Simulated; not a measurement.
# Sr12O12, PBEsol +U: a self-consistent calculation at fixed positions

Program: an electronic-structure code (development build), plane waves with its own PAW datasets. The cell is a crystal's, with a point defect. It was generated, and needn't be a real material.

## Input

Lengths are in Å, energies in eV and positions fractional. Keys for the starting density, mixing and convergence are left out.

```yaml
crystal:
  lattice:
    - [0.0, 5.15708484, 5.15708484]
    - [5.15708484, 0.0, 5.15708484]
    - [7.73562727, 7.73562727, 0.0]
  atoms:
    - { symbol: Sr, position: [0.0, 0.0, 0.0] }
    - { symbol: Sr, position: [0.0, 0.0, 0.333333333] }
    - { symbol: Sr, position: [0.011695989, 0.011695989, 0.658869341] }
    - { symbol: Sr, position: [0.011695989, 0.488304011, 0.007797326] }
    - { symbol: Sr, position: [0.0, 0.5, 0.333333333] }
    - { symbol: Sr, position: [0.011695989, 0.488304011, 0.658869341] }
    - { symbol: Sr, position: [0.488304011, 0.011695989, 0.007797326] }
    - { symbol: Sr, position: [0.5, 0.0, 0.333333333] }
    - { symbol: Sr, position: [0.488304011, 0.011695989, 0.658869341] }
    - { symbol: Sr, position: [0.488304011, 0.488304011, 0.007797326] }
    - { symbol: Sr, position: [0.5, 0.5, 0.333333333] }
    - { symbol: Sr, position: [0.5, 0.5, 0.666666667] }
    - { symbol: O, position: [0.25, 0.25, 0.166666667] }
    - { symbol: O, position: [0.25, 0.25, 0.5] }
    - { symbol: O, position: [0.25, 0.25, 0.833333333] }
    - { symbol: O, position: [0.25, 0.75, 0.166666667] }
    - { symbol: O, position: [0.25, 0.75, 0.5] }
    - { symbol: O, position: [0.25, 0.75, 0.833333333] }
    - { symbol: O, position: [0.75, 0.25, 0.166666667] }
    - { symbol: O, position: [0.75, 0.25, 0.5] }
    - { symbol: O, position: [0.75, 0.25, 0.833333333] }
    - { symbol: O, position: [0.75, 0.75, 0.166666667] }
    - { symbol: O, position: [0.75, 0.75, 0.5] }
    - { symbol: O, position: [0.75, 0.75, 0.833333333], spin: 1.0 }
kpoints:
  mp_grid: { grid: [3, 3, 2], shift: [0.0, 0.0, 0.0] }
magnetization:
  spin_polarized: true
scf:
  occupations: { method: fermi_dirac, width: 0.0103 }
hamiltonian:
  pseudopotentials: { kind: paw }
  xc: pbesol
  hubbard:
    projectors: all-electron-ortho-atomic
    sites: [{ species: O, l: p, u_eff: 7.61 }]
basis:
  ecutwfc: 420
total_charge: 1
```

## Result

- Free energy: -48659.7401 eV per cell, -2027.4892 eV per atom (its zero depends on the PAW datasets)
- Energy extrapolated to zero smearing: -48659.7401 eV per cell
- Valence electrons: 191
- k-points at the start of the run: 8
- Spin: collinear
- Total spin moment of the cell: about 1.0 μB

Electrons near each atom are the smooth valence density's integral over a sphere (radii in Å: Sr 1.40, O 0.95). The spheres may overlap, only waves up to 11 Å⁻¹ are summed, and the values aren't ionic charges. The spin moments are the program's own, from other spheres that don't overlap.

| Atom | Electrons | Spin moment, μB |
|---|---|---|
| Sr 1 | 8.09 | 0.00 |
| Sr 2 | 8.09 | 0.00 |
| Sr 3 | 8.10 | 0.00 |
| Sr 4 | 8.09 | 0.00 |
| Sr 5 | 8.09 | 0.00 |
| Sr 6 | 8.10 | 0.00 |
| Sr 7 | 8.09 | 0.00 |
| Sr 8 | 8.09 | 0.00 |
| Sr 9 | 8.10 | 0.00 |
| Sr 10 | 8.10 | 0.00 |
| Sr 11 | 8.09 | 0.00 |
| Sr 12 | 8.09 | 0.00 |
| O 13 | 5.74 | 0.00 |
| O 14 | 5.74 | 0.00 |
| O 15 | 5.70 | 0.00 |
| O 16 | 5.70 | 0.00 |
| O 17 | 5.70 | 0.00 |
| O 18 | 5.70 | 0.00 |
| O 19 | 5.70 | 0.00 |
| O 20 | 5.70 | 0.00 |
| O 21 | 5.70 | 0.00 |
| O 22 | 5.70 | 0.00 |
| O 23 | 5.70 | 0.00 |
| O 24 | 5.44 | 0.91 |

Long-wave Fourier components of the smooth valence density, as its integral over the cell times exp(-iG·r), in electrons:

| h k l | d, Å | Re | Im |
|---|---|---|---|
| 0 0 1 | 8.932 | -1.25 | -2.16 |
| 1 1 1 | 6.316 | 1.50 | 2.59 |
| 1 0 1 | 5.955 | 1.43 | -0.82 |
| 0 1 1 | 5.955 | 1.43 | -0.82 |
| 1 0 0 | 5.955 | 0.00 | -3.70 |
| 0 1 0 | 5.955 | 0.00 | -3.70 |
| 1 1 2 | 5.157 | -1.66 | 2.88 |
| 1 1 0 | 5.157 | 0.33 | 0.00 |
| 0 0 2 | 4.466 | 1.75 | -3.03 |
| 1 0 2 | 4.333 | -0.46 | -0.27 |
| 0 1 2 | 4.333 | -0.46 | -0.27 |
| 0 1 -1 | 4.333 | -1.65 | -0.95 |
| 1 0 -1 | 4.333 | -1.65 | -0.95 |
| 1 1 -1 | 3.647 | -0.39 | 0.68 |

This state isn't known to be the ground state.
